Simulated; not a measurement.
# Os4Se8, a composed functional: a self-consistent calculation at fixed positions

Program: an electronic-structure code (development build), plane waves with its own PAW datasets. The cell is a known structure type with other elements put in, then strained and with its atoms displaced. It was generated, and needn't be a real material.

## Input

Lengths are in Å, energies in eV and positions fractional. Keys for the starting density, mixing and convergence are left out.

```yaml
crystal:
  lattice:
    - [5.844902, -0.029538, -0.020337]
    - [-0.029538, 5.962309, -0.059596]
    - [-0.020337, -0.059596, 5.79434]
  atoms:
    - { symbol: Os, position: [0.975014, 0.991292, 0.036445] }
    - { symbol: Os, position: [0.520853, 0.956527, 0.523397] }
    - { symbol: Os, position: [0.550078, 0.490585, 0.045479] }
    - { symbol: Os, position: [0.977309, 0.509267, 0.524494] }
    - { symbol: Se, position: [0.383238, 0.39324, 0.371781] }
    - { symbol: Se, position: [0.075112, 0.616725, 0.895048] }
    - { symbol: Se, position: [0.855423, 0.108099, 0.60715] }
    - { symbol: Se, position: [0.624218, 0.885237, 0.128083] }
    - { symbol: Se, position: [0.629862, 0.611199, 0.613762] }
    - { symbol: Se, position: [0.920896, 0.370369, 0.133998] }
    - { symbol: Se, position: [0.140981, 0.89924, 0.364943] }
    - { symbol: Se, position: [0.39196, 0.112179, 0.867052] }
kpoints:
  mp_grid: { grid: [3, 3, 3], shift: [0.5, 0.5, 0.0] }
magnetization:
  spin_polarized: false
scf:
  occupations: { method: fermi_dirac, width: 0.0498 }
  lower_state_search: "off"
hamiltonian:
  pseudopotentials: { kind: paw }
  xc: { exchange: r2scan, correlation: pbe }
basis:
  ecutwfc: 500
```

## Result

- Free energy: -89400.2255 eV per cell, -7450.0188 eV per atom (its zero depends on the PAW datasets)
- Energy extrapolated to zero smearing: -89400.2221 eV per cell
- Valence electrons: 192
- k-points at the start of the run: 14
- Spin: not polarised

Electrons near each atom are the smooth valence density's integral over a sphere (radii in Å: Os 1.40, Se 1.40). The spheres may overlap, only waves up to 11 Å⁻¹ are summed, and the values aren't ionic charges.

| Atom | Electrons |
|---|---|
| Os 1 | 15.48 |
| Os 2 | 15.62 |
| Os 3 | 15.20 |
| Os 4 | 15.38 |
| Se 5 | 15.52 |
| Se 6 | 15.59 |
| Se 7 | 15.54 |
| Se 8 | 15.75 |
| Se 9 | 15.92 |
| Se 10 | 15.79 |
| Se 11 | 15.58 |
| Se 12 | 15.34 |

Long-wave Fourier components of the smooth valence density, as its integral over the cell times exp(-iG·r), in electrons:

| h k l | d, Å | Re | Im |
|---|---|---|---|
| 0 1 0 | 5.961 | 1.18 | 3.62 |
| 1 0 0 | 5.845 | 1.87 | 12.6 |
| 0 0 1 | 5.793 | -1.63 | -7.15 |
| 0 1 -1 | 4.197 | 1.21 | -3.29 |
| 1 -1 0 | 4.195 | -1.49 | -0.65 |
| 1 1 0 | 4.152 | -6.18 | -2.91 |
| 1 0 -1 | 4.129 | 10.2 | 1.65 |
| 0 1 1 | 4.113 | -0.85 | -1.61 |
| 1 0 1 | 4.100 | 1.36 | -1.70 |
| 1 -1 1 | 3.413 | 8.74 | -14.2 |
| 1 1 -1 | 3.406 | 2.75 | 15.5 |
| 1 -1 -1 | 3.383 | -2.70 | 4.07 |
| 1 1 1 | 3.345 | -2.57 | -6.66 |
| 0 2 0 | 2.981 | 48.4 | 5.47 |

This state isn't known to be the ground state.
